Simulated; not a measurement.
# Cd2O2B2H2, r2SCAN with spin-orbit coupling: a self-consistent calculation at fixed positions

Program: an electronic-structure code (development build), plane waves with its own PAW datasets. The cell is a known structure type with other elements put in, at an estimated volume. It was generated, and needn't be a real material.

## Input

Lengths are in Å, energies in eV and positions fractional. Keys for the starting density, mixing and convergence are left out.

```yaml
crystal:
  lattice:
    - [3.236819, 0.0, 0.0]
    - [-1.61841, 2.803168, 0.0]
    - [0.0, 0.0, 9.035767]
  atoms:
    - { symbol: Cd, position: [0.3333, 0.6667, 0.00791] }
    - { symbol: Cd, position: [0.6666, 0.3333, 0.50791] }
    - { symbol: O, position: [0.0, 0.0, 0.0892] }
    - { symbol: O, position: [0.0, 0.0, 0.5892] }
    - { symbol: B, position: [0.3333, 0.6667, 0.3433] }
    - { symbol: B, position: [0.6666, 0.3333, 0.8433] }
    - { symbol: H, position: [0.0, 0.0, 0.18] }
    - { symbol: H, position: [0.0, 0.0, 0.68] }
kpoints:
  mp_grid: { grid: [6, 6, 2], shift: [0.0, 0.0, 0.5] }
magnetization:
  noncollinear: true
  spin_orbit: true
scf:
  occupations: { method: fermi_dirac }
hamiltonian:
  pseudopotentials: { kind: paw_fr }
  xc: r2scan
basis:
  ecutwfc: 500
```

## Result

- Free energy: -17990.2436 eV per cell, -2248.7805 eV per atom (its zero depends on the PAW datasets)
- Energy extrapolated to zero smearing: -17990.2128 eV per cell
- Valence electrons: 60
- k-points at the start of the run: 21
- Spin: spinor wavefunctions, with every site's spin moment under 0.01 μB

Electrons near each atom are the smooth valence density's integral over a sphere (radii in Å: Cd 1.40, O 0.95, B 1.15, H 0.66). The spheres may overlap, only waves up to 11 Å⁻¹ are summed, and the values aren't ionic charges.

| Atom | Electrons |
|---|---|
| Cd 1 | 19.43 |
| Cd 2 | 19.43 |
| O 3 | 6.18 |
| O 4 | 6.18 |
| B 5 | 2.31 |
| B 6 | 2.31 |
| H 7 | 1.55 |
| H 8 | 1.55 |

Long-wave Fourier components of the smooth valence density, as its integral over the cell times exp(-iG·r), in electrons:

| h k l | d, Å | Re | Im |
|---|---|---|---|
| 0 0 2 | 4.518 | 34.7 | -9.98 |
| 0 1 0 | 2.803 | -4.34 | 0.00 |
| 1 0 0 | 2.803 | -4.35 | 0.00 |
| 1 -1 0 | 2.803 | -4.35 | 0.00 |
| 0 1 1 | 2.677 | 2.47 | 20.5 |
| 0 1 -1 | 2.677 | -2.47 | 20.5 |
| 1 0 1 | 2.677 | -2.47 | -20.5 |
| 1 0 -1 | 2.677 | 2.48 | -20.5 |
| 1 -1 1 | 2.677 | 2.47 | 20.5 |
| 1 -1 -1 | 2.677 | -2.48 | 20.5 |
| 0 1 2 | 2.382 | -8.10 | -7.15 |
| 0 1 -2 | 2.382 | -8.10 | 7.15 |
| 1 0 2 | 2.382 | -8.11 | -7.15 |
| 1 0 -2 | 2.382 | -8.11 | 7.15 |

This state isn't known to be the ground state.
